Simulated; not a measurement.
# Ta2O7Li3NaScTe2, PBEsol: a self-consistent calculation at fixed positions

Program: an electronic-structure code (development build), plane waves with its own PAW datasets. The cell is a stack of two films. It was generated, and needn't be a real material.

## Input

Lengths are in Å, energies in eV and positions fractional. Keys for the starting density, mixing and convergence are left out.

```yaml
crystal:
  lattice:
    - [8.924481, -0.074517, -0.081675]
    - [0.41884, -3.928605, 0.011732]
    - [-0.068833, -0.029338, 7.568406]
  atoms:
    - { symbol: Ta, position: [0.84406, 0.824922, 0.059948] }
    - { symbol: Ta, position: [0.349623, 0.074868, 0.433208] }
    - { symbol: O, position: [0.042839, 0.734227, 0.136993] }
    - { symbol: O, position: [0.138458, 0.188805, 0.374693] }
    - { symbol: O, position: [0.393234, 0.000548, 0.183473] }
    - { symbol: O, position: [0.354679, 0.571839, 0.416153] }
    - { symbol: O, position: [0.786315, 0.85933, 0.285132] }
    - { symbol: O, position: [0.836544, 0.331373, 0.080837] }
    - { symbol: Li, position: [0.587671, 0.447111, 0.268263] }
    - { symbol: O, position: [0.62827, 0.955465, 0.026365] }
    - { symbol: Li, position: [0.130764, 0.195207, 0.149918] }
    - { symbol: Li, position: [0.052438, 0.713032, 0.361991] }
    - { symbol: Na, position: [0.125393, 0.621798, 0.702864] }
    - { symbol: Sc, position: [0.610493, 0.614532, 0.717632] }
    - { symbol: Te, position: [0.853594, 0.102218, 0.689154] }
    - { symbol: Te, position: [0.383254, 0.095507, 0.748711] }
kpoints:
  mp_grid: { grid: [2, 5, 3], shift: [0.0, 0.5, 0.5] }
magnetization:
  spin_polarized: false
scf:
  occupations: { method: fermi_dirac }
  lower_state_search: "off"
hamiltonian:
  pseudopotentials: { kind: paw }
  xc: pbesol
basis:
  ecutwfc: 420
```

## Result

- Free energy: -41543.6465 eV per cell, -2596.4779 eV per atom (its zero depends on the PAW datasets)
- Energy extrapolated to zero smearing: -41543.5555 eV per cell
- Valence electrons: 129
- k-points at the start of the run: 16
- Spin: not polarised

Electrons near each atom are the smooth valence density's integral over a sphere (radii in Å: Ta 1.40, O 0.95, Li 1.40, Na 1.40, Sc 1.40, Te 1.40). The spheres may overlap, only waves up to 11 Å⁻¹ are summed, and the values aren't ionic charges.

| Atom | Electrons |
|---|---|
| Ta 1 | 12.47 |
| Ta 2 | 12.01 |
| O 3 | 5.78 |
| O 4 | 5.68 |
| O 5 | 5.52 |
| O 6 | 5.73 |
| O 7 | 5.67 |
| O 8 | 5.73 |
| Li 9 | 2.35 |
| O 10 | 5.53 |
| Li 11 | 3.68 |
| Li 12 | 3.68 |
| Na 13 | 8.28 |
| Sc 14 | 9.42 |
| Te 15 | 14.18 |
| Te 16 | 14.48 |

Long-wave Fourier components of the smooth valence density, as its integral over the cell times exp(-iG·r), in electrons:

| h k l | d, Å | Re | Im |
|---|---|---|---|
| 1 0 0 | 8.865 | -0.35 | 1.72 |
| 0 0 1 | 7.567 | -3.50 | 3.56 |
| 1 0 -1 | 5.810 | 11.5 | 30.8 |
| 1 0 1 | 5.702 | 4.25 | 15.3 |
| 2 0 0 | 4.433 | -8.21 | 24.2 |
| 0 1 0 | 3.925 | 25.0 | 3.19 |
| 2 0 -1 | 3.857 | 3.91 | -5.25 |
| 2 0 1 | 3.793 | 2.08 | -0.64 |
| 0 0 2 | 3.784 | -22.8 | -17.3 |
| 1 1 0 | 3.751 | -15.1 | 6.39 |
| 1 0 -2 | 3.504 | -16.0 | 15.3 |
| 0 1 1 | 3.496 | 9.69 | 7.20 |
| 0 1 -1 | 3.473 | -3.40 | 10.0 |
| 1 0 2 | 3.456 | 21.0 | -9.99 |

This state isn't known to be the ground state.
